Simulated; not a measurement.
# Ge2Li2Al2YbTe, r2SCAN: a self-consistent calculation at fixed positions

Program: an electronic-structure code (development build), plane waves with its own PAW datasets. The cell is a stack of two films. It was generated, and needn't be a real material.

## Input

Lengths are in Å, energies in eV and positions fractional. Keys for the starting density, mixing and convergence are left out.

```yaml
crystal:
  lattice:
    - [4.404752, -0.009396, -0.004559]
    - [2.194239, 3.701467, -0.087656]
    - [-0.011434, -0.247236, 11.098255]
  atoms:
    - { symbol: Ge, position: [0.790542, 0.778002, 0.177239] }
    - { symbol: Ge, position: [0.119269, 0.12954, 0.462905] }
    - { symbol: Li, position: [0.110455, 0.11563, 0.239101] }
    - { symbol: Li, position: [0.410135, 0.48549, 0.548242] }
    - { symbol: Al, position: [0.468106, 0.528005, 0.086846] }
    - { symbol: Al, position: [0.819636, 0.804844, 0.398509] }
    - { symbol: Yb, position: [0.253212, 0.970417, 0.903704] }
    - { symbol: Te, position: [0.565505, 0.311452, 0.733647] }
kpoints:
  mp_grid: { grid: [5, 5, 2], shift: [0.5, 0.5, 0.0] }
magnetization:
  spin_polarized: false
scf:
  occupations: { method: fermi_dirac }
  lower_state_search: standard
hamiltonian:
  pseudopotentials: { kind: paw }
  xc: r2scan
basis:
  ecutwfc: 500
```

## Result

- Free energy: -30899.2685 eV per cell, -3862.4086 eV per atom (its zero depends on the PAW datasets)
- Energy extrapolated to zero smearing: -30899.1913 eV per cell
- Valence electrons: 80
- k-points at the start of the run: 26
- Spin: not polarised

Electrons near each atom are the smooth valence density's integral over a sphere (radii in Å: Ge 1.40, Li 1.40, Al 1.40, Yb 1.40, Te 1.40). The spheres may overlap, only waves up to 11 Å⁻¹ are summed, and the values aren't ionic charges.

| Atom | Electrons |
|---|---|
| Ge 1 | 13.09 |
| Ge 2 | 13.02 |
| Li 3 | 2.97 |
| Li 4 | 3.15 |
| Al 5 | 2.05 |
| Al 6 | 2.09 |
| Yb 7 | 22.01 |
| Te 8 | 14.25 |

Long-wave Fourier components of the smooth valence density, as its integral over the cell times exp(-iG·r), in electrons:

| h k l | d, Å | Re | Im |
|---|---|---|---|
| 0 0 1 | 11.090 | 7.83 | 8.18 |
| 0 0 2 | 5.545 | -1.45 | 10.9 |
| 1 0 0 | 3.793 | -0.75 | -12.6 |
| 1 1 0 | 3.779 | 3.60 | -16.8 |
| 0 1 0 | 3.703 | 21.9 | -4.59 |
| 0 0 3 | 3.696 | -21.2 | 4.02 |
| 1 0 1 | 3.613 | 7.84 | -19.8 |
| 1 1 -1 | 3.604 | -4.92 | -23.1 |
| 1 0 -1 | 3.566 | -18.0 | 12.7 |
| 0 1 -1 | 3.561 | -5.32 | 14.8 |
| 1 1 1 | 3.550 | -0.81 | 13.3 |
| 0 1 1 | 3.466 | 24.2 | 16.1 |
| 1 0 2 | 3.162 | 36.7 | -17.2 |
| 1 1 -2 | 3.159 | -23.9 | -27.9 |

This state isn't known to be the ground state.
